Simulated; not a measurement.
# NaPb3, PBE0: a self-consistent calculation at fixed positions

Program: an electronic-structure code (development build), plane waves with its own PAW datasets. The cell matches entry 1539524 of the Crystallography Open Database, at 0.999 times its volume per atom.

## Input

Lengths are in Å, energies in eV and positions fractional. Keys for the starting density, mixing and convergence are left out.

```yaml
crystal:
  lattice:
    - [4.88202, 0.0, 0.0]
    - [0.0, 4.88202, 0.0]
    - [0.0, 0.0, 4.88202]
  atoms:
    - { symbol: Na, position: [0.0, 0.0, 0.0] }
    - { symbol: Pb, position: [0.0, 0.5, 0.5] }
    - { symbol: Pb, position: [0.5, 0.0, 0.5] }
    - { symbol: Pb, position: [0.5, 0.5, 0.0] }
kpoints:
  mp_grid: { grid: [2, 2, 2], shift: [0, 0, 0] }
magnetization:
  spin_polarized: false
scf:
  occupations: { method: fermi_dirac }
hamiltonian:
  pseudopotentials: { kind: paw }
  xc: pbe0
basis:
  ecutwfc: 420
```

## Result

The hybrid ran on the mesh above. Its free energy and density were then corrected to a 4×4×4 mesh, by adding the change that a PBE run showed between the two meshes.

- Free energy: -37207.7940 eV per cell, -9301.9485 eV per atom (its zero depends on the PAW datasets)
- Valence electrons: 51
- k-points at the start of the run: 4
- Spin: not polarised

Electrons near each atom are the smooth valence density's integral over a sphere (radii in Å: Na 1.40, Pb 1.40). The spheres may overlap, only waves up to 11 Å⁻¹ are summed, and the values aren't ionic charges.

| Atom | Electrons |
|---|---|
| Na 1 | 8.29 |
| Pb 2 | 11.97 |
| Pb 3 | 11.97 |
| Pb 4 | 11.97 |

Long-wave Fourier components of the smooth valence density, as its integral over the cell times exp(-iG·r), in electrons:

| h k l | d, Å | Re | Im |
|---|---|---|---|
| 0 0 1 | 4.882 | -2.95 | 0.00 |
| 0 1 0 | 4.882 | -2.95 | 0.00 |
| 1 0 0 | 4.882 | -2.95 | 0.00 |
| 0 1 1 | 3.452 | -1.55 | 0.00 |
| 0 1 -1 | 3.452 | -1.55 | 0.00 |
| 1 0 1 | 3.452 | -1.55 | 0.00 |
| 1 0 -1 | 3.452 | -1.55 | 0.00 |
| 1 1 0 | 3.452 | -1.55 | 0.00 |
| 1 -1 0 | 3.452 | -1.55 | 0.00 |
| 1 1 1 | 2.819 | 27.4 | 0.00 |
| 1 1 -1 | 2.819 | 27.4 | 0.00 |
| 1 -1 1 | 2.819 | 27.4 | 0.00 |
| 1 -1 -1 | 2.819 | 27.4 | 0.00 |
| 0 0 2 | 2.441 | 23.4 | 0.00 |

This state isn't known to be the ground state.
